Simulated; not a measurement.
# B2Sn5Rh6, PBE: a self-consistent calculation at fixed positions

Program: an electronic-structure code (development build), plane waves with its own PAW datasets. The cell matches entry 1510817 of the Crystallography Open Database, at 1.050 times its volume per atom.

## Input

Lengths are in Å, energies in eV and positions fractional. Keys for the starting density, mixing and convergence are left out.

```yaml
crystal:
  lattice:
    - [3.327587, 5.763546, 0.0]
    - [-3.327587, 5.763546, 0.0]
    - [0.0, 0.0, 5.664419]
  atoms:
    - { symbol: B, position: [0.0, 0.0, 0.5] }
    - { symbol: Sn, position: [0.0, 0.5982, 0.0] }
    - { symbol: Sn, position: [0.5982, 0.4018, 0.0] }
    - { symbol: Sn, position: [0.4018, 0.0, 0.0] }
    - { symbol: B, position: [0.0, 0.0, 0.0] }
    - { symbol: Sn, position: [0.3333, 0.3334, 0.5] }
    - { symbol: Sn, position: [0.6667, 0.6666, 0.5] }
    - { symbol: Rh, position: [0.2551, 0.7449, 0.2542] }
    - { symbol: Rh, position: [0.7449, 0.0, 0.7458] }
    - { symbol: Rh, position: [0.0, 0.2551, 0.2542] }
    - { symbol: Rh, position: [0.2551, 0.7449, 0.7458] }
    - { symbol: Rh, position: [0.7449, 0.0, 0.2542] }
    - { symbol: Rh, position: [0.0, 0.2551, 0.7458] }
kpoints:
  mp_grid: { grid: [3, 3, 3], shift: [0.0, 0.0, 0.0] }
magnetization:
  spin_polarized: false
scf:
  occupations: { method: fermi_dirac }
  lower_state_search: "off"
hamiltonian:
  pseudopotentials: { kind: paw }
  xc: pbe
basis:
  ecutwfc: 420
```

## Result

- Free energy: -68856.0443 eV per cell, -5296.6188 eV per atom (its zero depends on the PAW datasets)
- Energy extrapolated to zero smearing: -68855.9639 eV per cell
- Valence electrons: 178
- k-points at the start of the run: 8
- Spin: not polarised

Electrons near each atom are the smooth valence density's integral over a sphere (radii in Å: B 1.15, Sn 1.40, Rh 1.40). The spheres may overlap, only waves up to 11 Å⁻¹ are summed, and the values aren't ionic charges.

| Atom | Electrons |
|---|---|
| B 1 | 3.00 |
| Sn 2 | 12.36 |
| Sn 3 | 12.36 |
| Sn 4 | 12.36 |
| B 5 | 3.00 |
| Sn 6 | 12.20 |
| Sn 7 | 12.20 |
| Rh 8 | 16.47 |
| Rh 9 | 16.47 |
| Rh 10 | 16.47 |
| Rh 11 | 16.47 |
| Rh 12 | 16.47 |
| Rh 13 | 16.47 |

Long-wave Fourier components of the smooth valence density, as its integral over the cell times exp(-iG·r), in electrons:

| h k l | d, Å | Re | Im |
|---|---|---|---|
| 0 1 0 | 5.763 | 13.5 | 0.00 |
| 1 1 0 | 5.763 | 13.5 | 0.00 |
| 1 0 0 | 5.763 | 13.5 | 0.00 |
| 0 0 1 | 5.664 | 9.23 | 0.00 |
| 0 1 1 | 4.040 | 3.08 | 0.00 |
| 0 1 -1 | 4.040 | 3.08 | 0.00 |
| 1 1 1 | 4.040 | 3.07 | 0.00 |
| 1 1 -1 | 4.040 | 3.07 | 0.00 |
| 1 0 1 | 4.040 | 3.07 | 0.00 |
| 1 0 -1 | 4.040 | 3.07 | 0.00 |
| 1 2 0 | 3.328 | -15.5 | 29.3 |
| 1 -1 0 | 3.328 | -15.5 | 29.3 |
| 2 1 0 | 3.328 | -15.5 | -29.3 |
| 0 2 0 | 2.882 | -12.9 | 0.00 |

This state isn't known to be the ground state.
